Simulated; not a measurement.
# Sr3Dy4O9, a composed functional: a self-consistent calculation at fixed positions

Program: an electronic-structure code (development build), plane waves with its own PAW datasets. The cell is a known structure type with other elements put in, at an estimated volume. It was generated, and needn't be a real material.

## Input

Lengths are in Å, energies in eV and positions fractional. Keys for the starting density, mixing and convergence are left out.

```yaml
crystal:
  lattice:
    - [6.060648, 0.0, 0.0]
    - [-3.030324, 5.248675, 0.0]
    - [-3.030324, 1.749558, 8.333346]
  atoms:
    - { symbol: Sr, position: [0.0, 0.0, 0.0] }
    - { symbol: Sr, position: [0.1626, 0.8374, 0.4878] }
    - { symbol: Sr, position: [0.5725, 0.4275, 0.7175] }
    - { symbol: Dy, position: [0.4244, 0.5756, 0.2732] }
    - { symbol: Dy, position: [0.8622, 0.1378, 0.5866] }
    - { symbol: Dy, position: [0.737, 0.263, 0.211] }
    - { symbol: Dy, position: [0.2974, 0.7026, 0.8922] }
    - { symbol: O, position: [0.156, 0.419, 0.738] }
    - { symbol: O, position: [0.581, 0.999, 0.738] }
    - { symbol: O, position: [0.001, 0.844, 0.738] }
    - { symbol: O, position: [0.115, 0.271, 0.408] }
    - { symbol: O, position: [0.729, 0.436, 0.408] }
    - { symbol: O, position: [0.564, 0.885, 0.408] }
    - { symbol: O, position: [0.052, 0.411, 0.09] }
    - { symbol: O, position: [0.589, 0.551, 0.09] }
    - { symbol: O, position: [0.449, 0.948, 0.09] }
kpoints:
  mp_grid: { grid: [4, 4, 2], shift: [0.5, 0.5, 0.0] }
magnetization:
  spin_polarized: false
scf:
  occupations: { method: gaussian, width: 0.0221 }
  lower_state_search: "off"
hamiltonian:
  pseudopotentials: { kind: paw }
  xc:
    exchange: { pbe: { weight: 1.0, kappa: 0.957, mu: 0.2549 } }
    correlation: pbe
basis:
  ecutwfc: 420
```

## Result

- Free energy: -58459.3721 eV per cell, -3653.7108 eV per atom (its zero depends on the PAW datasets)
- Energy extrapolated to zero smearing: -58459.3557 eV per cell
- Valence electrons: 164
- k-points at the start of the run: 16
- Spin: not polarised

Electrons near each atom are the smooth valence density's integral over a sphere (radii in Å: Sr 1.40, Dy 1.40, O 0.95). The spheres may overlap, only waves up to 11 Å⁻¹ are summed, and the values aren't ionic charges.

| Atom | Electrons |
|---|---|
| Sr 1 | 7.99 |
| Sr 2 | 8.04 |
| Sr 3 | 8.01 |
| Dy 4 | 18.16 |
| Dy 5 | 18.22 |
| Dy 6 | 18.18 |
| Dy 7 | 18.10 |
| O 8 | 5.68 |
| O 9 | 5.68 |
| O 10 | 5.68 |
| O 11 | 5.67 |
| O 12 | 5.67 |
| O 13 | 5.67 |
| O 14 | 5.67 |
| O 15 | 5.67 |
| O 16 | 5.67 |

Long-wave Fourier components of the smooth valence density, as its integral over the cell times exp(-iG·r), in electrons:

| h k l | d, Å | Re | Im |
|---|---|---|---|
| 0 0 1 | 8.333 | -2.61 | -8.65 |
| 1 0 0 | 5.137 | -8.36 | 4.23 |
| 1 -1 -1 | 5.137 | -8.36 | -4.23 |
| 0 1 0 | 5.137 | -8.36 | -4.23 |
| 0 1 1 | 4.839 | -21.3 | 35.0 |
| 1 0 -1 | 4.839 | -21.3 | -35.0 |
| 1 -1 0 | 4.839 | -21.3 | 35.0 |
| 0 0 2 | 4.167 | -13.4 | -5.21 |
| 1 0 1 | 4.019 | 2.64 | 2.83 |
| 1 -1 -2 | 4.019 | 2.64 | -2.83 |
| 0 1 -1 | 4.019 | 2.64 | -2.83 |
| 0 1 2 | 3.620 | -5.15 | -2.62 |
| 1 0 -2 | 3.620 | -5.15 | 2.62 |
| 1 -1 1 | 3.620 | -5.15 | -2.62 |

This state isn't known to be the ground state.
